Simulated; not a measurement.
# Co3B2Ce, PBE: a self-consistent calculation at fixed positions

Program: an electronic-structure code (development build), plane waves with its own PAW datasets. The cell is strained, with displaced atoms. It was generated, and needn't be a real material.

## Input

Lengths are in Å, energies in eV and positions fractional. Keys for the starting density, mixing and convergence are left out.

```yaml
crystal:
  lattice:
    - [5.17593511, 0.06399913, 0.00499001]
    - [-2.53254274, 4.44009784, -0.01765837]
    - [0.00299538, -0.01051034, 3.10330793]
  atoms:
    - { symbol: Co, position: [0.49276939, 0.99315501, 0.49851634] }
    - { symbol: Co, position: [0.51743585, 0.50511293, 0.48163528] }
    - { symbol: Co, position: [0.99746142, 0.50274607, 0.53366072] }
    - { symbol: B, position: [0.34776628, 0.67550098, 0.95686508] }
    - { symbol: B, position: [0.68434324, 0.33921785, 0.99286013] }
    - { symbol: Ce, position: [0.97914374, 0.98304902, 0.01848143] }
kpoints:
  mp_grid: { grid: [4, 4, 6], shift: [0.0, 0.0, 0.5] }
magnetization:
  spin_polarized: false
scf:
  occupations: { method: fermi_dirac }
  lower_state_search: "off"
hamiltonian:
  pseudopotentials: { kind: paw }
  xc: pbe
basis:
  ecutwfc: 420
```

## Result

- Free energy: -22268.3625 eV per cell, -3711.3937 eV per atom (its zero depends on the PAW datasets)
- Energy extrapolated to zero smearing: -22268.2793 eV per cell
- Valence electrons: 69
- k-points at the start of the run: 48
- Spin: not polarised

Electrons near each atom are the smooth valence density's integral over a sphere (radii in Å: Co 1.39, B 1.15, Ce 1.40). The spheres may overlap, only waves up to 11 Å⁻¹ are summed, and the values aren't ionic charges.

| Atom | Electrons |
|---|---|
| Co 1 | 17.17 |
| Co 2 | 17.16 |
| Co 3 | 17.18 |
| B 4 | 2.89 |
| B 5 | 2.89 |
| Ce 6 | 9.52 |

Long-wave Fourier components of the smooth valence density, as its integral over the cell times exp(-iG·r), in electrons:

| h k l | d, Å | Re | Im |
|---|---|---|---|
| 1 0 0 | 4.528 | -9.17 | 2.42 |
| 0 1 0 | 4.471 | -9.28 | 2.29 |
| 1 -1 0 | 4.431 | -9.38 | -1.36 |
| 0 0 1 | 3.103 | -30.4 | 1.05 |
| 1 1 0 | 2.611 | -6.42 | -2.19 |
| 2 -1 0 | 2.587 | -6.13 | 2.33 |
| 1 0 -1 | 2.562 | 13.5 | -3.65 |
| 1 0 1 | 2.558 | 14.2 | 2.95 |
| 0 1 -1 | 2.558 | 13.6 | 1.05 |
| 1 -2 0 | 2.556 | -6.32 | 1.30 |
| 1 -1 1 | 2.548 | 13.3 | -2.82 |
| 0 1 1 | 2.541 | 13.2 | -2.45 |
| 1 -1 -1 | 2.536 | 13.7 | 5.57 |
| 2 0 0 | 2.264 | 32.8 | -0.23 |

This state isn't known to be the ground state.
